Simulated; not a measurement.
# La2F2Zn2Sn2, r2SCAN: a self-consistent calculation at fixed positions

Program: an electronic-structure code (development build), plane waves with its own PAW datasets. The cell is a known structure type with other elements put in, at an estimated volume. It was generated, and needn't be a real material.

## Input

Lengths are in Å, energies in eV and positions fractional. Keys for the starting density, mixing and convergence are left out.

```yaml
crystal:
  lattice:
    - [4.210232, 0.0, 0.0]
    - [0.0, 4.210232, 0.0]
    - [0.0, 0.0, 9.410798]
  atoms:
    - { symbol: La, position: [0.25, 0.25, 0.3424] }
    - { symbol: La, position: [0.75, 0.75, 0.6576] }
    - { symbol: F, position: [0.25, 0.75, 0.5] }
    - { symbol: F, position: [0.75, 0.25, 0.5] }
    - { symbol: Zn, position: [0.25, 0.75, 0.0] }
    - { symbol: Zn, position: [0.75, 0.25, 0.0] }
    - { symbol: Sn, position: [0.75, 0.75, 0.1642] }
    - { symbol: Sn, position: [0.25, 0.25, 0.8358] }
kpoints:
  mp_grid: { grid: [4, 4, 2], shift: [0.5, 0.5, 0.0] }
magnetization:
  spin_polarized: false
scf:
  occupations: { method: fermi_dirac, width: 0.0179 }
  lower_state_search: "off"
hamiltonian:
  pseudopotentials: { kind: paw }
  xc: r2scan
basis:
  ecutwfc: 500
```

## Result

- Free energy: -32885.8039 eV per cell, -4110.7255 eV per atom (its zero depends on the PAW datasets)
- Energy extrapolated to zero smearing: -32885.8039 eV per cell
- Valence electrons: 88
- k-points at the start of the run: 6
- Spin: not polarised

Electrons near each atom are the smooth valence density's integral over a sphere (radii in Å: La 1.40, F 0.96, Zn 1.40, Sn 1.40). The spheres may overlap, only waves up to 11 Å⁻¹ are summed, and the values aren't ionic charges.

| Atom | Electrons |
|---|---|
| La 1 | 8.12 |
| La 2 | 8.12 |
| F 3 | 6.75 |
| F 4 | 6.75 |
| Zn 5 | 11.43 |
| Zn 6 | 11.43 |
| Sn 7 | 12.58 |
| Sn 8 | 12.58 |

Long-wave Fourier components of the smooth valence density, as its integral over the cell times exp(-iG·r), in electrons:

| h k l | d, Å | Re | Im |
|---|---|---|---|
| 0 0 1 | 9.411 | 12.3 | 0.00 |
| 0 0 2 | 4.705 | 16.9 | 0.00 |
| 0 1 1 | 3.843 | 7.71 | 0.00 |
| 0 1 -1 | 3.843 | -7.71 | 0.00 |
| 1 0 1 | 3.843 | 7.71 | 0.00 |
| 1 0 -1 | 3.843 | -7.71 | 0.00 |
| 0 1 2 | 3.138 | 22.8 | 0.00 |
| 0 1 -2 | 3.138 | -22.8 | 0.00 |
| 1 0 2 | 3.138 | 22.8 | 0.00 |
| 1 0 -2 | 3.138 | -22.8 | 0.00 |
| 0 0 3 | 3.137 | -2.40 | 0.00 |
| 1 1 0 | 2.977 | 3.73 | 0.00 |
| 1 -1 0 | 2.977 | -3.73 | 0.00 |
| 1 1 1 | 2.838 | 1.73 | 0.00 |

This state isn't known to be the ground state.
